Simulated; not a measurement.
# Yb2Cl2O4H4, r2SCAN: a self-consistent calculation at fixed positions

Program: an electronic-structure code (development build), plane waves with its own PAW datasets. The cell is strained, with displaced atoms. It was generated, and needn't be a real material.

## Input

Lengths are in Å, energies in eV and positions fractional. Keys for the starting density, mixing and convergence are left out.

```yaml
crystal:
  lattice:
    - [6.216511, -0.015665, -0.020522]
    - [-0.008947, 3.594337, 0.03351]
    - [-1.769433, 0.064344, 6.479445]
  atoms:
    - { symbol: Yb, position: [0.266211, 0.261519, 0.105931], spin: 1.0 }
    - { symbol: Yb, position: [0.728283, 0.786779, 0.910104], spin: 1.0 }
    - { symbol: Cl, position: [0.242659, 0.730748, 0.442536] }
    - { symbol: Cl, position: [0.772399, 0.249041, 0.545594] }
    - { symbol: O, position: [0.10893, 0.727552, 0.919629] }
    - { symbol: O, position: [0.915591, 0.231937, 0.093244] }
    - { symbol: H, position: [0.120619, 0.752454, 0.7536] }
    - { symbol: H, position: [0.875527, 0.235896, 0.208112] }
    - { symbol: O, position: [0.557797, 0.774937, 0.173727] }
    - { symbol: O, position: [0.436161, 0.266593, 0.856483] }
    - { symbol: H, position: [0.645132, 0.732009, 0.306166] }
    - { symbol: H, position: [0.345044, 0.243062, 0.697297] }
kpoints:
  mp_grid: { grid: [3, 5, 3], shift: [0.0, 0.5, 0.0] }
magnetization:
  spin_polarized: true
scf:
  occupations: { method: fermi_dirac, width: 0.0385 }
hamiltonian:
  pseudopotentials: { kind: paw }
  xc: r2scan
basis:
  ecutwfc: 500
```

## Result

- Free energy: -32129.6559 eV per cell, -2677.4713 eV per atom (its zero depends on the PAW datasets)
- Energy extrapolated to zero smearing: -32129.6520 eV per cell
- Valence electrons: 90
- k-points at the start of the run: 23
- Spin: collinear
- Total spin moment of the cell: about 2.0 μB

Electrons near each atom are the smooth valence density's integral over a sphere (radii in Å: Yb 1.40, Cl 1.28, O 0.95, H 0.66). The spheres may overlap, only waves up to 11 Å⁻¹ are summed, and the values aren't ionic charges. The spin moments are the program's own, from other spheres that don't overlap.

| Atom | Electrons | Spin moment, μB |
|---|---|---|
| Yb 1 | 21.99 | 0.94 |
| Yb 2 | 21.84 | 0.88 |
| Cl 3 | 6.24 | 0.02 |
| Cl 4 | 6.22 | 0.02 |
| O 5 | 5.81 | 0.02 |
| O 6 | 6.06 | 0.01 |
| H 7 | 0.69 | 0.00 |
| H 8 | 1.34 | 0.00 |
| O 9 | 5.93 | 0.01 |
| O 10 | 5.81 | 0.01 |
| H 11 | 1.19 | 0.00 |
| H 12 | 0.81 | 0.00 |

Long-wave Fourier components of the smooth valence density, as its integral over the cell times exp(-iG·r), in electrons:

| h k l | d, Å | Re | Im |
|---|---|---|---|
| 0 0 1 | 6.473 | 39.1 | -3.17 |
| 1 0 0 | 5.992 | -4.98 | -1.07 |
| 1 0 -1 | 5.131 | 15.6 | -0.12 |
| 1 0 1 | 3.908 | -18.2 | -0.06 |
| 0 1 0 | 3.594 | 2.45 | -0.53 |
| 0 0 2 | 3.236 | 16.4 | -0.54 |
| 1 0 -2 | 3.230 | 25.2 | 4.44 |
| 0 1 1 | 3.167 | -11.0 | 1.36 |
| 0 1 -1 | 3.118 | 16.2 | -1.28 |
| 1 1 0 | 3.082 | -24.0 | 5.12 |
| 1 -1 0 | 3.082 | 22.7 | 7.91 |
| 2 0 -1 | 3.046 | -16.1 | -1.93 |
| 2 0 0 | 2.996 | -29.0 | -0.67 |
| 1 -1 -1 | 2.964 | 20.3 | 5.69 |

This state isn't known to be the ground state.
